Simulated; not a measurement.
# Pr2Rh4, PBE: a self-consistent calculation at fixed positions

Program: an electronic-structure code (development build), plane waves with its own PAW datasets. The cell is a known structure type with other elements put in, at an estimated volume. It was generated, and needn't be a real material.

## Input

Lengths are in Å, energies in eV and positions fractional. Keys for the starting density, mixing and convergence are left out.

```yaml
crystal:
  lattice:
    - [0.0, 3.75625, 3.75625]
    - [3.75625, 0.0, 3.75625]
    - [3.75625, 3.75625, 0.0]
  atoms:
    - { symbol: Pr, position: [0.0, 0.0, 0.0] }
    - { symbol: Pr, position: [0.25, 0.25, 0.25] }
    - { symbol: Rh, position: [0.625, 0.625, 0.625] }
    - { symbol: Rh, position: [0.125, 0.625, 0.625] }
    - { symbol: Rh, position: [0.625, 0.625, 0.125] }
    - { symbol: Rh, position: [0.625, 0.125, 0.625] }
kpoints:
  mp_grid: { grid: [4, 4, 4], shift: [0.0, 0.0, 0.0] }
magnetization:
  spin_polarized: false
scf:
  occupations: { method: fermi_dirac, width: 0.045 }
  lower_state_search: "off"
hamiltonian:
  pseudopotentials: { kind: paw }
  xc: pbe
basis:
  ecutwfc: 420
```

## Result

- Free energy: -39483.8831 eV per cell, -6580.6472 eV per atom (its zero depends on the PAW datasets)
- Energy extrapolated to zero smearing: -39483.8144 eV per cell
- Valence electrons: 94
- k-points at the start of the run: 8
- Spin: not polarised

Electrons near each atom are the smooth valence density's integral over a sphere (radii in Å: Pr 1.40, Rh 1.40). The spheres may overlap, only waves up to 11 Å⁻¹ are summed, and the values aren't ionic charges.

| Atom | Electrons |
|---|---|
| Pr 1 | 10.59 |
| Pr 2 | 10.59 |
| Rh 3 | 16.42 |
| Rh 4 | 16.42 |
| Rh 5 | 16.42 |
| Rh 6 | 16.42 |

Long-wave Fourier components of the smooth valence density, as its integral over the cell times exp(-iG·r), in electrons:

| h k l | d, Å | Re | Im |
|---|---|---|---|
| 0 0 1 | 4.337 | -10.7 | 10.7 |
| 0 1 0 | 4.337 | -10.7 | 10.7 |
| 1 0 0 | 4.337 | -10.7 | 10.7 |
| 1 1 1 | 4.337 | -10.7 | -10.7 |
| 0 1 -1 | 2.656 | 9.05 | 0.00 |
| 1 0 -1 | 2.656 | 9.05 | 0.00 |
| 1 1 2 | 2.656 | 9.05 | 0.00 |
| 1 2 1 | 2.656 | 9.05 | 0.00 |
| 1 -1 0 | 2.656 | 9.05 | 0.00 |
| 2 1 1 | 2.656 | 9.05 | 0.00 |
| 0 1 2 | 2.265 | 14.6 | 14.6 |
| 0 2 1 | 2.265 | 14.6 | 14.6 |
| 1 0 2 | 2.265 | 14.6 | 14.6 |
| 1 1 -1 | 2.265 | 14.6 | -14.6 |

This state isn't known to be the ground state.
